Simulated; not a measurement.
# Sn3PdNa, a composed functional: a self-consistent calculation at fixed positions

Program: an electronic-structure code (development build), plane waves with its own PAW datasets. The cell is a known structure type with other elements put in, then strained and with its atoms displaced. It was generated, and needn't be a real material.

## Input

Lengths are in Å, energies in eV and positions fractional. Keys for the starting density, mixing and convergence are left out.

```yaml
crystal:
  lattice:
    - [0.015681, 4.808072, -0.046453]
    - [4.63374, 0.015681, -0.005677]
    - [2.331226, 2.46519, -5.420353]
  atoms:
    - { symbol: Sn, position: [0.698729, 0.22977, 0.513063] }
    - { symbol: Sn, position: [0.215824, 0.794583, 0.516448] }
    - { symbol: Sn, position: [0.468186, 0.472519, 0.135684] }
    - { symbol: Pd, position: [0.637853, 0.672416, 0.62663] }
    - { symbol: Na, position: [0.979258, 0.917022, 0.000453] }
kpoints:
  mp_grid: { grid: [4, 4, 4], shift: [0.0, 0.0, 0.5] }
magnetization:
  spin_polarized: false
scf:
  occupations: { method: fermi_dirac, width: 0.0113 }
  lower_state_search: "off"
hamiltonian:
  pseudopotentials: { kind: paw }
  xc: { exchange: { b88: 0.13, slater: 0.87 }, correlation: pbe }
basis:
  ecutwfc: 420
```

## Result

- Free energy: -25832.8850 eV per cell, -5166.5770 eV per atom (its zero depends on the PAW datasets)
- Energy extrapolated to zero smearing: -25832.8847 eV per cell
- Valence electrons: 69
- k-points at the start of the run: 32
- Spin: not polarised

Electrons near each atom are the smooth valence density's integral over a sphere (radii in Å: Sn 1.40, Pd 1.40, Na 1.40). The spheres may overlap, only waves up to 11 Å⁻¹ are summed, and the values aren't ionic charges.

| Atom | Electrons |
|---|---|
| Sn 1 | 12.51 |
| Sn 2 | 12.41 |
| Sn 3 | 12.21 |
| Pd 4 | 17.77 |
| Na 5 | 8.28 |

Long-wave Fourier components of the smooth valence density, as its integral over the cell times exp(-iG·r), in electrons:

| h k l | d, Å | Re | Im |
|---|---|---|---|
| 0 0 1 | 5.394 | -18.3 | 4.54 |
| 1 0 1 | 4.423 | -0.89 | -6.95 |
| 1 0 0 | 4.359 | -13.3 | 9.65 |
| 0 1 1 | 4.261 | -10.3 | -2.75 |
| 0 1 0 | 4.254 | -6.31 | 14.3 |
| 1 1 1 | 3.347 | 7.89 | 3.25 |
| 1 -1 0 | 3.325 | 11.0 | -5.60 |
| 1 0 2 | 2.907 | 13.6 | 15.7 |
| 1 1 2 | 2.864 | 11.6 | 0.78 |
| 1 0 -1 | 2.853 | 14.3 | -6.44 |
| 1 -1 1 | 2.846 | 16.7 | 1.68 |
| 0 1 2 | 2.844 | 18.6 | 15.0 |
| 0 1 -1 | 2.837 | 9.25 | -6.55 |
| 1 1 0 | 2.825 | 22.7 | -0.71 |

This state isn't known to be the ground state.
